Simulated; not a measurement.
# Mg9N9B3, r2SCAN: a self-consistent calculation at fixed positions

Program: an electronic-structure code (development build), plane waves with its own PAW datasets. The cell is a slab in vacuum. It was generated, and needn't be a real material.

## Input

Lengths are in Å, energies in eV and positions fractional. Keys for the starting density, mixing and convergence are left out.

```yaml
crystal:
  lattice:
    - [7.719048, 0.0, 0.0]
    - [0.015163, 3.113401, 0.0]
    - [0.0, 0.0, 18.197376]
  atoms:
    - { symbol: Mg, position: [0.004188, 0.994705, 0.134721] }
    - { symbol: Mg, position: [0.995493, 0.974226, 0.309779] }
    - { symbol: Mg, position: [0.988314, 0.980026, 0.479955] }
    - { symbol: Mg, position: [0.264097, 0.493307, 0.04717] }
    - { symbol: Mg, position: [0.272096, 0.508659, 0.216426] }
    - { symbol: Mg, position: [0.256373, 0.5116, 0.387147] }
    - { symbol: Mg, position: [0.727155, 0.486482, 0.044268] }
    - { symbol: Mg, position: [0.725241, 0.481301, 0.209801] }
    - { symbol: Mg, position: [0.716118, 0.503168, 0.393064] }
    - { symbol: "N", position: [0.996993, 0.50834, 0.047466] }
    - { symbol: "N", position: [0.997217, 0.490084, 0.213607] }
    - { symbol: "N", position: [0.994243, 0.45532, 0.392952] }
    - { symbol: "N", position: [0.320027, 0.978189, 0.131923] }
    - { symbol: "N", position: [0.309305, 0.989016, 0.306549] }
    - { symbol: "N", position: [0.306085, 0.029279, 0.478862] }
    - { symbol: "N", position: [0.664248, 0.998958, 0.128262] }
    - { symbol: "N", position: [0.668954, 0.980826, 0.307307] }
    - { symbol: "N", position: [0.669256, 0.012339, 0.473152] }
    - { symbol: B, position: [0.496544, 0.010934, 0.133804] }
    - { symbol: B, position: [0.489583, 0.018117, 0.312973] }
    - { symbol: B, position: [0.489178, 0.014622, 0.475969] }
kpoints:
  mp_grid: { grid: [3, 6, 1], shift: [0.5, 0.5, 0.0] }
magnetization:
  spin_polarized: false
scf:
  occupations: { method: cold, width: 0.167 }
  lower_state_search: "off"
hamiltonian:
  pseudopotentials: { kind: paw }
  xc: r2scan
basis:
  ecutwfc: 500
```

## Result

- Free energy: -21282.9551 eV per cell, -1013.4741 eV per atom (its zero depends on the PAW datasets)
- Energy extrapolated to zero smearing: -21282.9520 eV per cell
- Valence electrons: 144
- k-points at the start of the run: 9
- Spin: not polarised

Electrons near each atom are the smooth valence density's integral over a sphere (radii in Å: Mg 1.40, N 1.02, B 1.15). The spheres may overlap, only waves up to 11 Å⁻¹ are summed, and the values aren't ionic charges.

| Atom | Electrons |
|---|---|
| Mg 1 | 9.44 |
| Mg 2 | 9.25 |
| Mg 3 | 8.92 |
| Mg 4 | 9.12 |
| Mg 5 | 9.33 |
| Mg 6 | 9.46 |
| Mg 7 | 9.08 |
| Mg 8 | 9.27 |
| Mg 9 | 9.43 |
| N 10 | 4.69 |
| N 11 | 4.90 |
| N 12 | 4.92 |
| N 13 | 5.19 |
| N 14 | 5.16 |
| N 15 | 4.93 |
| N 16 | 5.27 |
| N 17 | 5.10 |
| N 18 | 5.03 |
| B 19 | 4.52 |
| B 20 | 4.06 |
| B 21 | 3.94 |

Long-wave Fourier components of the smooth valence density, as its integral over the cell times exp(-iG·r), in electrons:

| h k l | d, Å | Re | Im |
|---|---|---|---|
| 0 0 1 | 18.197 | -5.25 | -87.8 |
| 0 0 2 | 9.099 | 6.09 | -1.13 |
| 1 0 0 | 7.719 | 14.9 | -0.47 |
| 1 0 1 | 7.106 | -1.76 | -9.22 |
| 1 0 -1 | 7.106 | 0.02 | 8.96 |
| 0 0 3 | 6.066 | -6.15 | -31.3 |
| 1 0 2 | 5.886 | 0.65 | 1.74 |
| 1 0 -2 | 5.886 | 1.02 | 1.41 |
| 1 0 3 | 4.769 | 0.43 | -4.06 |
| 1 0 -3 | 4.769 | -2.17 | 2.39 |
| 0 0 4 | 4.549 | 0.73 | 0.57 |
| 1 0 4 | 3.919 | -1.78 | 0.11 |
| 1 0 -4 | 3.919 | 2.89 | 0.20 |
| 2 0 0 | 3.860 | -19.1 | -3.47 |

This state isn't known to be the ground state.
